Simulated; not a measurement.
# F6MgPd, a composed functional: a self-consistent calculation at fixed positions

Program: an electronic-structure code (development build), plane waves with its own PAW datasets. The cell is strained, with displaced atoms. It was generated, and needn't be a real material.

## Input

Lengths are in Å, energies in eV and positions fractional. Keys for the starting density, mixing and convergence are left out.

```yaml
crystal:
  lattice:
    - [2.355277, 4.057765, 0.02226]
    - [-2.486271, 4.133394, -0.025417]
    - [0.086682, -2.732031, 4.401865]
  atoms:
    - { symbol: F, position: [0.240376, 0.6235, 0.770635] }
    - { symbol: F, position: [0.905887, 0.244236, 0.773354] }
    - { symbol: F, position: [0.616731, 0.903463, 0.770645] }
    - { symbol: F, position: [0.760151, 0.371056, 0.221478] }
    - { symbol: F, position: [0.091626, 0.760635, 0.228788] }
    - { symbol: F, position: [0.384841, 0.081728, 0.225493] }
    - { symbol: Mg, position: [0.503625, 0.497721, 0.503617] }
    - { symbol: Pd, position: [0.999673, 0.002685, 0.001741] }
kpoints:
  mp_grid: { grid: [5, 5, 4], shift: [0.0, 0.5, 0.0] }
magnetization:
  spin_polarized: false
scf:
  occupations: { method: fermi_dirac }
  lower_state_search: "off"
hamiltonian:
  pseudopotentials: { kind: paw }
  xc: { exchange: b88, correlation: lyp }
basis:
  ecutwfc: 420
```

## Result

- Free energy: -13778.0328 eV per cell, -1722.2541 eV per atom (its zero depends on the PAW datasets)
- Energy extrapolated to zero smearing: -13778.0328 eV per cell
- Valence electrons: 70
- k-points at the start of the run: 51
- Spin: not polarised

Electrons near each atom are the smooth valence density's integral over a sphere (radii in Å: F 0.96, Mg 1.40, Pd 1.40). The spheres may overlap, only waves up to 11 Å⁻¹ are summed, and the values aren't ionic charges.

| Atom | Electrons |
|---|---|
| F 1 | 6.83 |
| F 2 | 6.80 |
| F 3 | 6.81 |
| F 4 | 6.86 |
| F 5 | 6.80 |
| F 6 | 6.83 |
| Mg 7 | 9.75 |
| Pd 8 | 19.67 |

Long-wave Fourier components of the smooth valence density, as the integral over the cell of the density times exp(-iG·r), in electrons:

| h k l | d, Å | Re | Im |
|---|---|---|---|
| 0 0 1 | 4.400 | 11.4 | 0.12 |
| 0 1 0 | 4.004 | 8.01 | 0.01 |
| 1 0 0 | 3.942 | 7.38 | 0.32 |
| 1 1 -1 | 3.911 | 7.33 | -0.24 |
| 0 1 -1 | 3.587 | 23.2 | 0.52 |
| 1 1 0 | 3.479 | 23.1 | -0.66 |
| 1 0 -1 | 3.463 | 22.6 | 0.47 |
| 1 0 1 | 2.594 | 14.6 | -0.23 |
| 0 1 1 | 2.579 | 14.3 | -1.14 |
| 1 1 -2 | 2.570 | 14.4 | 0.58 |
| 1 -1 0 | 2.420 | 1.15 | 0.10 |
| 1 2 -1 | 2.410 | 2.05 | -0.27 |
| 2 1 -1 | 2.346 | 2.51 | -0.20 |
| 0 1 -2 | 2.256 | 1.49 | -0.71 |

This state isn't known to be the ground state.
